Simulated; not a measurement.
# S4Cd4Cl4, a composed functional: a self-consistent calculation at fixed positions

Program: an electronic-structure code (development build), plane waves with its own PAW datasets. The cell is a known structure type with other elements put in, at an estimated volume. It was generated, and needn't be a real material.

## Input

Lengths are in Å, energies in eV and positions fractional. Keys for the starting density, mixing and convergence are left out.

```yaml
crystal:
  lattice:
    - [7.44035, 0.0, 0.0]
    - [0.0, 3.835465, 0.0]
    - [0.0, 0.0, 9.591781]
  atoms:
    - { symbol: S, position: [0.8214, 0.25, 0.9514] }
    - { symbol: S, position: [0.6786, 0.75, 0.4514] }
    - { symbol: S, position: [0.3214, 0.25, 0.5486] }
    - { symbol: S, position: [0.1786, 0.75, 0.0486] }
    - { symbol: Cd, position: [0.13966, 0.25, 0.8677] }
    - { symbol: Cd, position: [0.36034, 0.75, 0.3677] }
    - { symbol: Cd, position: [0.63966, 0.25, 0.6323] }
    - { symbol: Cd, position: [0.86034, 0.75, 0.1323] }
    - { symbol: Cl, position: [0.5194, 0.25, 0.1927] }
    - { symbol: Cl, position: [0.9806, 0.75, 0.6927] }
    - { symbol: Cl, position: [0.0194, 0.25, 0.3073] }
    - { symbol: Cl, position: [0.4806, 0.75, 0.8073] }
kpoints:
  mp_grid: { grid: [3, 5, 2], shift: [0.5, 0.5, 0.0] }
magnetization:
  spin_polarized: false
scf:
  occupations: { method: gaussian, width: 0.011 }
  lower_state_search: "off"
hamiltonian:
  pseudopotentials: { kind: paw }
  xc: { exchange: rpw86, correlation: vwn5 }
basis:
  ecutwfc: 420
```

## Result

- Free energy: -41615.5167 eV per cell, -3467.9597 eV per atom (its zero depends on the PAW datasets)
- Energy extrapolated to zero smearing: -41615.5149 eV per cell
- Valence electrons: 132
- k-points at the start of the run: 12
- Spin: not polarised

Electrons near each atom are the smooth valence density's integral over a sphere (radii in Å: S 1.32, Cd 1.40, Cl 1.28). The spheres may overlap, only waves up to 11 Å⁻¹ are summed, and the values aren't ionic charges.

| Atom | Electrons |
|---|---|
| S 1 | 5.19 |
| S 2 | 5.19 |
| S 3 | 5.19 |
| S 4 | 5.19 |
| Cd 5 | 18.63 |
| Cd 6 | 18.63 |
| Cd 7 | 18.63 |
| Cd 8 | 18.63 |
| Cl 9 | 6.18 |
| Cl 10 | 6.18 |
| Cl 11 | 6.18 |
| Cl 12 | 6.18 |

Long-wave Fourier components of the smooth valence density, as its integral over the cell times exp(-iG·r), in electrons:

| h k l | d, Å | Re | Im |
|---|---|---|---|
| 1 0 1 | 5.879 | 30.1 | 0.00 |
| 1 0 -1 | 5.879 | 30.1 | 0.00 |
| 0 0 2 | 4.796 | -7.90 | 0.00 |
| 1 0 2 | 4.031 | 41.6 | 0.00 |
| 1 0 -2 | 4.031 | -41.6 | 0.00 |
| 2 0 0 | 3.720 | -2.06 | 0.00 |
| 0 1 1 | 3.561 | 31.3 | 0.00 |
| 0 1 -1 | 3.561 | -31.3 | 0.00 |
| 2 0 1 | 3.468 | 35.6 | 0.00 |
| 2 0 -1 | 3.468 | -35.6 | 0.00 |
| 1 1 1 | 3.212 | -18.4 | 0.00 |
| 1 1 -1 | 3.212 | -18.4 | 0.00 |
| 1 -1 1 | 3.212 | 18.4 | 0.00 |
| 1 -1 -1 | 3.212 | 18.4 | 0.00 |

This state isn't known to be the ground state.
